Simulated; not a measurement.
# PbTiO3, a composed functional: a self-consistent calculation at fixed positions

Program: an electronic-structure code (development build), plane waves with its own PAW datasets. The cell is strained, with displaced atoms. It was generated, and needn't be a real material.

## Input

Lengths are in Å, energies in eV and positions fractional. Keys for the starting density, mixing and convergence are left out.

```yaml
crystal:
  lattice:
    - [3.881372, -0.017183, 0.13178]
    - [-0.017183, 3.825387, -0.08361]
    - [0.140252, -0.088986, 4.041747]
  atoms:
    - { symbol: Pb, position: [0.95604, 0.968909, 0.993915] }
    - { symbol: Ti, position: [0.467496, 0.494117, 0.561271], spin: 1.0 }
    - { symbol: O, position: [0.490336, 0.490271, 0.120067] }
    - { symbol: O, position: [0.469724, 0.996052, 0.587261] }
    - { symbol: O, position: [0.0146, 0.496659, 0.59553] }
kpoints:
  mp_grid: { grid: [3, 3, 3], shift: [0, 0, 0] }
magnetization:
  spin_polarized: true
scf:
  occupations: { method: fermi_dirac, width: 0.0105 }
hamiltonian:
  pseudopotentials: { kind: paw }
  xc:
    exchange: hjs_pbesol
    correlation: pbesol
    exx: { coeff: 0.325, omega: 0.224 }
basis:
  ecutwfc: 420
```

## Result

The hybrid ran on the mesh above. Its free energy and density were then corrected to a 5×5×5 mesh, by adding the change that a PBEsol run showed between the two meshes.

- Free energy: -15986.4918 eV per cell, -3197.2984 eV per atom (its zero depends on the PAW datasets)
- Valence electrons: 44
- k-points at the start of the run: 14
- Spin: collinear, with every site's spin moment under 0.01 μB

Electrons near each atom are the smooth valence density's integral over a sphere (radii in Å: Pb 1.40, Ti 1.40, O 0.95). The spheres may overlap, only waves up to 11 Å⁻¹ are summed, and the values aren't ionic charges.

| Atom | Electrons |
|---|---|
| Pb 1 | 11.85 |
| Ti 2 | 12.50 |
| O 3 | 5.76 |
| O 4 | 5.80 |
| O 5 | 5.83 |

Long-wave Fourier components of the smooth valence density, as the integral over the cell of the density times exp(-iG·r), in electrons:

| h k l | d, Å | Re | Im |
|---|---|---|---|
| 0 0 1 | 4.032 | -3.44 | 5.59 |
| 1 0 0 | 3.874 | -4.42 | -0.98 |
| 0 1 0 | 3.823 | -4.44 | 1.15 |
| 1 0 1 | 2.894 | 11.0 | 5.11 |
| 0 1 -1 | 2.836 | 10.0 | 0.85 |
| 1 -1 0 | 2.730 | 9.01 | 1.46 |
| 0 1 1 | 2.716 | 9.33 | 1.78 |
| 1 1 0 | 2.712 | 8.15 | 4.52 |
| 1 0 -1 | 2.703 | 8.44 | 2.95 |
| 1 -1 1 | 2.349 | 8.93 | -4.55 |
| 1 1 1 | 2.268 | 8.23 | -2.22 |
| 1 1 -1 | 2.233 | 8.14 | 5.93 |
| 1 -1 -1 | 2.182 | 8.59 | 3.65 |
| 0 0 2 | 2.016 | 10.5 | -11.7 |

This state isn't known to be the ground state. A hybrid can settle in a wrong state on a partly filled d or f shell, so these values are doubtful.
